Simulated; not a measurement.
# B2Ta, PBE: a self-consistent calculation at fixed positions

Program: an electronic-structure code (development build), plane waves with its own PAW datasets. The cell matches entry 1510842 of the Crystallography Open Database, at 1.031 times its volume per atom.

## Input

Lengths are in Å, energies in eV and positions fractional. Keys for the starting density, mixing and convergence are left out.

```yaml
crystal:
  lattice:
    - [3.091397, 0.0, 0.0]
    - [-1.545698, 2.67723, 0.0]
    - [0.0, 0.0, 3.326787]
  atoms:
    - { symbol: B, position: [0.3333, 0.6667, 0.5] }
    - { symbol: B, position: [0.6666, 0.3333, 0.5] }
    - { symbol: Ta, position: [0.0, 0.0, 0.0] }
kpoints:
  mp_grid: { grid: [7, 7, 5], shift: [0.0, 0.0, 0.0] }
magnetization:
  spin_polarized: false
scf:
  occupations: { method: cold, width: 0.0322 }
  lower_state_search: "off"
hamiltonian:
  pseudopotentials: { kind: paw }
  xc: pbe
basis:
  ecutwfc: 420
```

## Result

- Free energy: -10246.0134 eV per cell, -3415.3378 eV per atom (its zero depends on the PAW datasets)
- Energy extrapolated to zero smearing: -10246.0132 eV per cell
- Valence electrons: 19
- k-points at the start of the run: 48
- Spin: not polarised

Electrons near each atom are the smooth valence density's integral over a sphere (radii in Å: B 1.15, Ta 1.40). The spheres may overlap, only waves up to 11 Å⁻¹ are summed, and the values aren't ionic charges.

| Atom | Electrons |
|---|---|
| B 1 | 3.45 |
| B 2 | 3.45 |
| Ta 3 | 11.61 |

Long-wave Fourier components of the smooth valence density, as its integral over the cell times exp(-iG·r), in electrons:

| h k l | d, Å | Re | Im |
|---|---|---|---|
| 0 0 1 | 3.327 | 4.18 | 0.00 |
| 0 1 0 | 2.677 | 4.48 | 0.00 |
| 1 0 0 | 2.677 | 4.48 | 0.00 |
| 1 -1 0 | 2.677 | 4.48 | 0.00 |
| 0 1 1 | 2.086 | 4.37 | 0.00 |
| 0 1 -1 | 2.086 | 4.37 | 0.00 |
| 1 0 1 | 2.086 | 4.37 | 0.00 |
| 1 0 -1 | 2.086 | 4.37 | 0.00 |
| 1 -1 1 | 2.086 | 4.37 | 0.00 |
| 1 -1 -1 | 2.086 | 4.37 | 0.00 |
| 0 0 2 | 1.663 | 2.59 | 0.00 |
| 1 1 0 | 1.546 | 1.87 | 0.00 |
| 1 -2 0 | 1.546 | 1.87 | 0.00 |
| 2 -1 0 | 1.546 | 1.87 | 0.00 |

This state isn't known to be the ground state.
